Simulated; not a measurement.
# DyBrBi2O4, revPBE: a self-consistent calculation at fixed positions

Program: an electronic-structure code (development build), plane waves with its own PAW datasets. The cell is a slab in vacuum. It was generated, and needn't be a real material.

## Input

Lengths are in Å, energies in eV and positions fractional. Keys for the starting density, mixing and convergence are left out.

```yaml
crystal:
  lattice:
    - [3.849586, 0.0, 0.0]
    - [-0.270067, -9.04381, 0.0]
    - [0.0, 0.0, 19.0904872]
  atoms:
    - { symbol: Dy, position: [0.979815, 0.003703, 0.54886165] }
    - { symbol: Br, position: [0.010884, 0.513606, 0.55018529] }
    - { symbol: Bi, position: [0.497144, 0.698458, 0.45256784] }
    - { symbol: Bi, position: [0.531992, 0.251781, 0.45104808] }
    - { symbol: O, position: [0.441336, 0.852461, 0.55286497] }
    - { symbol: O, position: [0.010916, 0.854327, 0.44524794] }
    - { symbol: O, position: [0.516333, 0.16875, 0.55475207] }
    - { symbol: O, position: [0.000683, 0.163608, 0.44803656] }
kpoints:
  mp_grid: { grid: [5, 2, 1], shift: [0.5, 0.5, 0.0] }
magnetization:
  spin_polarized: true
scf:
  occupations: { method: methfessel_paxton, width: 0.1392 }
hamiltonian:
  pseudopotentials: { kind: paw }
  xc: revpbe
efield:
  axis: 3
  dipole_correction: true
basis:
  ecutwfc: 420
```

## Result

- Free energy: -40492.6924 eV per cell, -5061.5865 eV per atom (its zero depends on the PAW datasets)
- Energy extrapolated to zero smearing: -40492.6936 eV per cell
- Valence electrons: 81
- k-points at the start of the run: 5
- Spin: collinear
- Total spin moment of the cell: about 5.0 μB

Electrons near each atom are the smooth valence density's integral over a sphere (radii in Å: Dy 1.40, Br 1.40, Bi 1.40, O 0.95). The spheres may overlap, only waves up to 11 Å⁻¹ are summed, and the values aren't ionic charges. The spin moments are the program's own, from other spheres that don't overlap.

| Atom | Electrons | Spin moment, μB |
|---|---|---|
| Dy 1 | 17.71 | 4.79 |
| Br 2 | 5.99 | 0.01 |
| Bi 3 | 12.53 | 0.00 |
| Bi 4 | 12.93 | 0.00 |
| O 5 | 5.56 | 0.07 |
| O 6 | 5.52 | 0.01 |
| O 7 | 5.61 | 0.04 |
| O 8 | 5.74 | 0.00 |

Long-wave Fourier components of the smooth valence density, as the integral over the cell of the density times exp(-iG·r), in electrons:

| h k l | d, Å | Re | Im |
|---|---|---|---|
| 0 0 1 | 19.090 | -75.9 | -0.58 |
| 0 0 2 | 9.545 | 61.8 | 0.94 |
| 0 1 0 | 9.044 | 20.7 | -1.33 |
| 0 1 1 | 8.173 | -19.8 | 5.86 |
| 0 1 -1 | 8.173 | -19.3 | -3.39 |
| 0 1 2 | 6.565 | 16.5 | -9.63 |
| 0 1 -2 | 6.565 | 15.8 | 7.70 |
| 0 0 3 | 6.364 | -41.7 | -1.01 |
| 0 1 3 | 5.204 | -11.6 | 12.2 |
| 0 1 -3 | 5.204 | -10.6 | -11.1 |
| 0 0 4 | 4.773 | 19.6 | 0.84 |
| 0 2 0 | 4.522 | -7.39 | -6.61 |
| 0 2 1 | 4.400 | 5.67 | 17.7 |
| 0 2 -1 | 4.400 | 8.07 | -5.21 |

This state isn't known to be the ground state. An open f shell has many self-consistent states, and a run often ends in a higher one.
